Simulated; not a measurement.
# N2Ca4, r2SCAN: a self-consistent calculation at fixed positions

Program: an electronic-structure code (development build), plane waves with its own PAW datasets. The cell is strained, with displaced atoms. It was generated, and needn't be a real material.

## Input

Lengths are in Å, energies in eV and positions fractional. Keys for the starting density, mixing and convergence are left out.

```yaml
crystal:
  lattice:
    - [5.268936, 3.04383, -0.019279]
    - [-1.750503, 3.033769, 0.0125]
    - [1.729309, 1.023546, 5.905107]
  atoms:
    - { symbol: "N", position: [0.015815, 0.976427, 0.991177] }
    - { symbol: "N", position: [0.490318, 0.503688, 0.992371] }
    - { symbol: Ca, position: [0.247375, 0.503187, 0.788833] }
    - { symbol: Ca, position: [0.728531, 0.003924, 0.805578] }
    - { symbol: Ca, position: [0.266161, 0.01674, 0.200977] }
    - { symbol: Ca, position: [0.767258, 0.488186, 0.201789] }
kpoints:
  mp_grid: { grid: [3, 5, 3], shift: [0.0, 0.5, 0.5] }
magnetization:
  spin_polarized: false
scf:
  occupations: { method: fermi_dirac }
  lower_state_search: "off"
hamiltonian:
  pseudopotentials: { kind: paw }
  xc: r2scan
basis:
  ecutwfc: 500
```

## Result

- Free energy: -8061.2426 eV per cell, -1343.5404 eV per atom (its zero depends on the PAW datasets)
- Energy extrapolated to zero smearing: -8061.2195 eV per cell
- Valence electrons: 50
- k-points at the start of the run: 23
- Spin: not polarised

Electrons near each atom are the smooth valence density's integral over a sphere (radii in Å: N 1.02, Ca 1.40). The spheres may overlap, only waves up to 11 Å⁻¹ are summed, and the values aren't ionic charges.

| Atom | Electrons |
|---|---|
| N 1 | 4.86 |
| N 2 | 4.90 |
| Ca 3 | 8.74 |
| Ca 4 | 8.69 |
| Ca 5 | 8.71 |
| Ca 6 | 8.62 |

Long-wave Fourier components of the smooth valence density, as the integral over the cell of the density times exp(-iG·r), in electrons:

| h k l | d, Å | Re | Im |
|---|---|---|---|
| 0 0 1 | 5.911 | 19.4 | 0.54 |
| 1 0 0 | 5.767 | -0.93 | -0.87 |
| 1 0 1 | 5.002 | 0.03 | -0.93 |
| 1 0 -1 | 3.594 | -0.55 | 0.63 |
| 0 1 0 | 3.502 | -0.06 | -0.46 |
| 1 0 2 | 3.056 | -0.53 | -0.29 |
| 0 1 1 | 3.023 | -0.45 | 0.14 |
| 0 1 -1 | 3.004 | 1.50 | 0.45 |
| 1 -1 0 | 2.996 | 5.11 | -0.57 |
| 2 0 1 | 2.995 | 4.54 | 0.18 |
| 1 1 0 | 2.991 | 5.37 | 0.43 |
| 0 0 2 | 2.956 | -11.0 | 0.55 |
| 2 0 0 | 2.883 | -14.6 | 0.38 |
| 1 1 1 | 2.875 | -14.4 | 1.28 |

This state isn't known to be the ground state.
